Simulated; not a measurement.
# Fe2K2S4, a composed functional: a self-consistent calculation at fixed positions

Program: an electronic-structure code (development build), plane waves with its own PAW datasets. The cell is disordered. It was generated, and needn't be a real material.

## Input

Lengths are in Å, energies in eV and positions fractional. Keys for the starting density, mixing and convergence are left out.

```yaml
crystal:
  lattice:
    - [5.511375, -0.883759, -0.397438]
    - [-0.004643, 6.311714, 0.851457]
    - [2.140982, 0.205279, 5.804144]
  atoms:
    - { symbol: Fe, position: [0.949692, 0.5551, 0.436496] }
    - { symbol: Fe, position: [0.178011, 0.976932, 0.941258] }
    - { symbol: K, position: [0.814988, 0.020475, 0.598093] }
    - { symbol: K, position: [0.553979, 0.731759, 0.199984] }
    - { symbol: S, position: [0.99666, 0.621964, 0.825378] }
    - { symbol: S, position: [0.396057, 0.132469, 0.384587] }
    - { symbol: S, position: [0.544024, 0.307423, 0.913889] }
    - { symbol: S, position: [0.832756, 0.318449, 0.152088] }
kpoints:
  mp_grid: { grid: [4, 3, 3], shift: [0.5, 0.5, 0.5] }
magnetization:
  spin_polarized: false
scf:
  occupations: { method: fermi_dirac, width: 0.014 }
  lower_state_search: "off"
hamiltonian:
  pseudopotentials: { kind: paw }
  xc: { exchange: { pbe: 0.18, rpw86: 0.82 }, correlation: pbesol }
basis:
  ecutwfc: 420
```

## Result

- Free energy: -15783.1056 eV per cell, -1972.8882 eV per atom (its zero depends on the PAW datasets)
- Energy extrapolated to zero smearing: -15783.0953 eV per cell
- Valence electrons: 74
- k-points at the start of the run: 18
- Spin: not polarised

Electrons near each atom are the smooth valence density's integral over a sphere (radii in Å: Fe 1.40, K 1.40, S 1.32). The spheres may overlap, only waves up to 11 Å⁻¹ are summed, and the values aren't ionic charges.

| Atom | Electrons |
|---|---|
| Fe 1 | 15.03 |
| Fe 2 | 14.98 |
| K 3 | 7.89 |
| K 4 | 7.86 |
| S 5 | 5.16 |
| S 6 | 5.09 |
| S 7 | 5.08 |
| S 8 | 5.13 |

Long-wave Fourier components of the smooth valence density, as its integral over the cell times exp(-iG·r), in electrons:

| h k l | d, Å | Re | Im |
|---|---|---|---|
| 0 1 0 | 6.135 | 3.29 | 4.23 |
| 0 0 1 | 5.824 | 1.81 | -3.45 |
| 1 0 0 | 5.258 | 14.4 | 2.93 |
| 0 1 1 | 4.762 | 15.1 | 8.99 |
| 1 0 1 | 4.670 | -3.16 | -7.74 |
| 1 -1 0 | 4.513 | -8.86 | -19.8 |
| 0 1 -1 | 3.835 | 10.5 | -11.3 |
| 1 -1 1 | 3.760 | 14.8 | -3.72 |
| 1 1 1 | 3.673 | 9.69 | -4.55 |
| 1 1 0 | 3.618 | -5.71 | -7.61 |
| 1 0 -1 | 3.421 | -12.2 | -18.9 |
| 1 -1 -1 | 3.401 | 4.81 | -12.3 |
| 0 2 0 | 3.067 | 16.1 | -8.14 |
| 0 2 1 | 2.990 | -8.73 | 22.2 |

This state isn't known to be the ground state.
